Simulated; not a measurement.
# Ir4Sn8, a composed functional: a self-consistent calculation at fixed positions

Program: an electronic-structure code (development build), plane waves with its own PAW datasets. The cell is strained, with displaced atoms. It was generated, and needn't be a real material.

## Input

Lengths are in Å, energies in eV and positions fractional. Keys for the starting density, mixing and convergence are left out.

```yaml
crystal:
  lattice:
    - [-3.159346, 0.032996, 3.131767]
    - [3.236741, -6.304229, 3.14317]
    - [3.066655, 6.200135, 3.105068]
  atoms:
    - { symbol: Ir, position: [0.020702, 0.052063, 0.995793] }
    - { symbol: Ir, position: [0.999889, 0.484539, 0.516368] }
    - { symbol: Ir, position: [0.499101, 0.974544, 0.482343] }
    - { symbol: Ir, position: [0.566591, 0.514787, 0.051154] }
    - { symbol: Sn, position: [0.001274, 0.122636, 0.393] }
    - { symbol: Sn, position: [0.042235, 0.633422, 0.865316] }
    - { symbol: Sn, position: [0.586252, 0.114298, 0.88728] }
    - { symbol: Sn, position: [0.536296, 0.60379, 0.361484] }
    - { symbol: Sn, position: [0.043089, 0.440418, 0.193337] }
    - { symbol: Sn, position: [0.984407, 0.884109, 0.598042] }
    - { symbol: Sn, position: [0.501774, 0.368854, 0.588855] }
    - { symbol: Sn, position: [0.52703, 0.857277, 0.103781] }
kpoints:
  mp_grid: { grid: [4, 3, 3], shift: [0.0, 0.0, 0.0] }
magnetization:
  spin_polarized: false
scf:
  occupations: { method: fermi_dirac }
  lower_state_search: "off"
hamiltonian:
  pseudopotentials: { kind: paw }
  xc: { exchange: slater, correlation: lyp }
basis:
  ecutwfc: 420
```

## Result

- Free energy: -92787.8052 eV per cell, -7732.3171 eV per atom (its zero depends on the PAW datasets)
- Energy extrapolated to zero smearing: -92787.7386 eV per cell
- Valence electrons: 180
- k-points at the start of the run: 19
- Spin: not polarised

Electrons near each atom are the smooth valence density's integral over a sphere (radii in Å: Ir 1.40, Sn 1.40). The spheres may overlap, only waves up to 11 Å⁻¹ are summed, and the values aren't ionic charges.

| Atom | Electrons |
|---|---|
| Ir 1 | 16.23 |
| Ir 2 | 16.55 |
| Ir 3 | 16.24 |
| Ir 4 | 16.43 |
| Sn 5 | 12.50 |
| Sn 6 | 12.38 |
| Sn 7 | 12.69 |
| Sn 8 | 12.96 |
| Sn 9 | 12.80 |
| Sn 10 | 12.53 |
| Sn 11 | 12.53 |
| Sn 12 | 12.42 |

Long-wave Fourier components of the smooth valence density, as its integral over the cell times exp(-iG·r), in electrons:

| h k l | d, Å | Re | Im |
|---|---|---|---|
| 0 1 0 | 7.317 | -3.77 | 1.69 |
| 0 0 1 | 7.157 | -7.12 | -9.87 |
| 0 1 -1 | 6.250 | 1.34 | -6.31 |
| 1 0 0 | 4.448 | 2.20 | 8.70 |
| 0 1 1 | 4.437 | 3.71 | 12.9 |
| 1 -1 0 | 3.828 | -0.62 | 6.78 |
| 0 2 -1 | 3.806 | -4.60 | -11.2 |
| 1 0 1 | 3.780 | -4.17 | 10.2 |
| 1 0 -1 | 3.775 | -3.93 | -3.24 |
| 1 1 0 | 3.775 | -0.49 | -4.21 |
| 0 1 -2 | 3.738 | 9.39 | -14.9 |
| 0 2 0 | 3.659 | 52.0 | -6.25 |
| 1 -1 1 | 3.650 | 32.4 | -5.78 |
| 1 1 -1 | 3.599 | 45.4 | -5.48 |

This state isn't known to be the ground state.
